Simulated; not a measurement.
# Cd2Cr4O8, PBE +U: a self-consistent calculation at fixed positions

Program: an electronic-structure code (development build), plane waves with its own PAW datasets. The cell matches entry 9012052 of the Crystallography Open Database, at 1.006 times its volume per atom.

## Input

Lengths are in Å, energies in eV and positions fractional. Keys for the starting density, mixing and convergence are left out.

```yaml
crystal:
  lattice:
    - [0.0, 4.30620002, 4.30620002]
    - [4.30620002, 0.0, 4.30620002]
    - [4.30620002, 4.30620002, 0.0]
  atoms:
    - { symbol: Cd, position: [0.0, 0.0, 0.0] }
    - { symbol: Cd, position: [0.25, 0.25, 0.25] }
    - { symbol: Cr, position: [0.625, 0.625, 0.625] }
    - { symbol: Cr, position: [0.125, 0.625, 0.625] }
    - { symbol: Cr, position: [0.625, 0.625, 0.125] }
    - { symbol: Cr, position: [0.625, 0.125, 0.625] }
    - { symbol: O, position: [0.3896, 0.3896, 0.3896] }
    - { symbol: O, position: [0.4188, 0.8604, 0.8604] }
    - { symbol: O, position: [0.3896, 0.3896, 0.8312] }
    - { symbol: O, position: [0.8604, 0.4188, 0.8604] }
    - { symbol: O, position: [0.8312, 0.3896, 0.3896] }
    - { symbol: O, position: [0.8604, 0.8604, 0.8604] }
    - { symbol: O, position: [0.3896, 0.8312, 0.3896] }
    - { symbol: O, position: [0.8604, 0.8604, 0.4188] }
kpoints:
  mp_grid: { grid: [4, 4, 4], shift: [0.0, 0.0, 0.0] }
magnetization:
  spin_polarized: true
scf:
  occupations: { method: fermi_dirac }
hamiltonian:
  pseudopotentials: { kind: paw }
  xc: pbe
  hubbard: { projectors: atomic, sites: [{ species: Cr, l: d, u_eff: 5.84 }] }
basis:
  ecutwfc: 420
```

## Result

- Free energy: -34546.9940 eV per cell, -2467.6424 eV per atom (its zero depends on the PAW datasets)
- Energy extrapolated to zero smearing: -34546.9940 eV per cell
- Valence electrons: 144
- k-points at the start of the run: 36 (the crystal's symmetry wasn't imposed)
- Spin: collinear
- Total spin moment of the cell: about 12.0 μB

Electrons near each atom are the smooth valence density's integral over a sphere (radii in Å: Cd 1.40, Cr 1.40, O 0.95). The spheres may overlap, only waves up to 11 Å⁻¹ are summed, and the values aren't ionic charges. The spin moments are the program's own, from other spheres that don't overlap.

| Atom | Electrons | Spin moment, μB |
|---|---|---|
| Cd 1 | 19.07 | -0.01 |
| Cd 2 | 19.07 | -0.01 |
| Cr 3 | 13.78 | 2.64 |
| Cr 4 | 13.78 | 2.64 |
| Cr 5 | 13.78 | 2.64 |
| Cr 6 | 13.78 | 2.64 |
| O 7 | 5.74 | -0.12 |
| O 8 | 5.74 | -0.12 |
| O 9 | 5.74 | -0.12 |
| O 10 | 5.74 | -0.12 |
| O 11 | 5.74 | -0.12 |
| O 12 | 5.74 | -0.12 |
| O 13 | 5.74 | -0.12 |
| O 14 | 5.74 | -0.12 |

Long-wave Fourier components of the smooth valence density, as its integral over the cell times exp(-iG·r), in electrons:

| h k l | d, Å | Re | Im |
|---|---|---|---|
| 0 0 1 | 4.972 | -3.83 | 3.83 |
| 0 1 0 | 4.972 | -3.83 | 3.83 |
| 1 0 0 | 4.972 | -3.83 | 3.83 |
| 1 1 1 | 4.972 | -3.83 | -3.83 |
| 0 1 -1 | 3.045 | 28.4 | 0.00 |
| 1 0 -1 | 3.045 | 28.4 | 0.00 |
| 1 1 2 | 3.045 | 28.4 | 0.00 |
| 1 2 1 | 3.045 | 28.4 | 0.00 |
| 1 -1 0 | 3.045 | 28.4 | 0.00 |
| 2 1 1 | 3.045 | 28.4 | 0.00 |
| 0 1 2 | 2.597 | 22.9 | 22.9 |
| 0 2 1 | 2.597 | 22.9 | 22.9 |
| 1 0 2 | 2.597 | 22.9 | 22.9 |
| 1 1 -1 | 2.597 | 22.9 | -22.9 |

This state isn't known to be the ground state.
